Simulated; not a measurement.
# B4Ir4Eu2, PBE +U: a self-consistent calculation at fixed positions

Program: an electronic-structure code (development build), plane waves with its own PAW datasets. The cell is strained, with displaced atoms. It was generated, and needn't be a real material.

## Input

Lengths are in Å, energies in eV and positions fractional. Keys for the starting density, mixing and convergence are left out.

```yaml
crystal:
  lattice:
    - [0.023979, 4.692952, 3.057024]
    - [-0.066847, -4.682526, 3.040826]
    - [5.582601, 0.046659, -3.08696]
  atoms:
    - { symbol: B, position: [0.714635, 0.811478, 0.253484] }
    - { symbol: B, position: [0.060365, 0.447111, 0.257066] }
    - { symbol: B, position: [0.306327, 0.205323, 0.75522] }
    - { symbol: B, position: [0.942471, 0.548766, 0.74385] }
    - { symbol: Ir, position: [0.74833, 0.494475, 0.991851] }
    - { symbol: Ir, position: [0.007454, 0.749366, 0.509973] }
    - { symbol: Ir, position: [0.245307, 0.498383, 0.010148] }
    - { symbol: Ir, position: [0.996813, 0.259875, 0.503766] }
    - { symbol: Eu, position: [0.360508, 0.115014, 0.244279] }
    - { symbol: Eu, position: [0.638003, 0.88217, 0.75745] }
kpoints:
  mp_grid: { grid: [4, 4, 3], shift: [0.5, 0.5, 0.5] }
magnetization:
  spin_polarized: true
scf:
  occupations: { method: fermi_dirac }
hamiltonian:
  pseudopotentials: { kind: paw }
  xc: pbe
  hubbard:
    projectors: all-electron-ortho-atomic
    sites:
      - { species: Eu, l: f, u_eff: 6.16 }
      - { species: Ir, l: d, u_eff: 3.22 }
basis:
  ecutwfc: 420
```

## Result

- Free energy: -65892.7106 eV per cell, -6589.2711 eV per atom (its zero depends on the PAW datasets)
- Energy extrapolated to zero smearing: -65892.6719 eV per cell
- Valence electrons: 114
- k-points at the start of the run: 24
- Spin: collinear
- Total spin moment of the cell: about 14.1 μB

Electrons near each atom are the smooth valence density's integral over a sphere (radii in Å: B 1.15, Ir 1.40, Eu 1.40). The spheres may overlap, only waves up to 11 Å⁻¹ are summed, and the values aren't ionic charges. The spin moments are the program's own, from other spheres that don't overlap.

| Atom | Electrons | Spin moment, μB |
|---|---|---|
| B 1 | 2.88 | -0.01 |
| B 2 | 2.98 | -0.01 |
| B 3 | 2.95 | -0.01 |
| B 4 | 3.05 | -0.01 |
| Ir 5 | 16.33 | -0.01 |
| Ir 6 | 16.35 | -0.01 |
| Ir 7 | 16.32 | -0.02 |
| Ir 8 | 16.40 | -0.01 |
| Eu 9 | 14.88 | 6.86 |
| Eu 10 | 14.88 | 6.87 |

Long-wave Fourier components of the smooth valence density, as its integral over the cell times exp(-iG·r), in electrons:

| h k l | d, Å | Re | Im |
|---|---|---|---|
| 0 0 1 | 5.560 | 0.97 | 1.07 |
| 1 -1 0 | 4.687 | -1.36 | -0.01 |
| 0 1 -1 | 4.677 | -9.89 | -0.38 |
| 1 0 -1 | 4.653 | -8.64 | -0.42 |
| 1 0 0 | 4.648 | 13.2 | -0.40 |
| 0 1 0 | 4.600 | -11.1 | -0.53 |
| 1 -1 1 | 3.618 | -15.2 | 0.01 |
| 1 -1 -1 | 3.550 | 17.4 | 0.09 |
| 1 1 -1 | 3.049 | 1.06 | 0.00 |
| 0 1 -2 | 3.031 | -33.5 | -1.01 |
| 1 0 -2 | 3.004 | 34.5 | 1.77 |
| 1 0 1 | 3.001 | -35.0 | 0.89 |
| 0 1 1 | 2.968 | -30.1 | -0.59 |
| 0 0 2 | 2.780 | 13.5 | -1.46 |

This state isn't known to be the ground state.
